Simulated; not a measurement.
# BSc2Si2, r2SCAN: a self-consistent calculation at fixed positions

Program: an electronic-structure code (development build), plane waves with its own PAW datasets. The cell is a known structure type with other elements put in, at an estimated volume, with no exact symmetry. It was generated, and needn't be a real material.

## Input

Lengths are in Å, energies in eV and positions fractional. Keys for the starting density, mixing and convergence are left out.

```yaml
crystal:
  lattice:
    - [-0.01152233, 3.65607417, -0.01710738]
    - [3.64351695, -0.01152233, -0.02104215]
    - [1.8497629, 1.84972827, -5.8115923]
  atoms:
    - { symbol: B, position: [0.984635, 0.016092, 0.001733] }
    - { symbol: Sc, position: [0.344726, 0.369283, 0.303775] }
    - { symbol: Sc, position: [0.671152, 0.66521, 0.697884] }
    - { symbol: Si, position: [0.164024, 0.152938, 0.707897] }
    - { symbol: Si, position: [0.866032, 0.854745, 0.260942] }
kpoints:
  mp_grid: { grid: [5, 5, 3], shift: [0.0, 0.5, 0.5] }
magnetization:
  spin_polarized: false
scf:
  occupations: { method: fermi_dirac }
  lower_state_search: "off"
hamiltonian:
  pseudopotentials: { kind: paw }
  xc: r2scan
basis:
  ecutwfc: 500
```

## Result

- Free energy: -5712.7950 eV per cell, -1142.5590 eV per atom (its zero depends on the PAW datasets)
- Energy extrapolated to zero smearing: -5712.7685 eV per cell
- Valence electrons: 33
- k-points at the start of the run: 38
- Spin: not polarised

Electrons near each atom are the smooth valence density's integral over a sphere (radii in Å: B 1.15, Sc 1.40, Si 1.40). The spheres may overlap, only waves up to 11 Å⁻¹ are summed, and the values aren't ionic charges.

| Atom | Electrons |
|---|---|
| B 1 | 3.52 |
| Sc 2 | 9.87 |
| Sc 3 | 9.77 |
| Si 4 | 4.25 |
| Si 5 | 4.48 |

Long-wave Fourier components of the smooth valence density, as its integral over the cell times exp(-iG·r), in electrons:

| h k l | d, Å | Re | Im |
|---|---|---|---|
| 0 0 1 | 5.792 | -4.61 | -0.10 |
| 1 0 1 | 3.496 | -4.86 | 0.68 |
| 0 1 1 | 3.487 | -3.73 | 0.89 |
| 1 0 0 | 3.477 | -3.49 | 0.35 |
| 0 1 0 | 3.464 | -4.60 | 0.69 |
| 0 0 2 | 2.896 | -10.1 | -0.41 |
| 1 0 2 | 2.667 | 10.7 | -0.74 |
| 0 1 2 | 2.666 | 10.9 | -1.73 |
| 1 0 -1 | 2.642 | 11.0 | -0.07 |
| 0 1 -1 | 2.635 | 10.6 | -1.01 |
| 1 -1 0 | 2.589 | 13.4 | 0.76 |
| 1 1 1 | 2.572 | 13.2 | -1.80 |
| 1 -1 -1 | 2.365 | -3.37 | -0.02 |
| 1 1 2 | 2.364 | -1.85 | 0.39 |

This state isn't known to be the ground state.
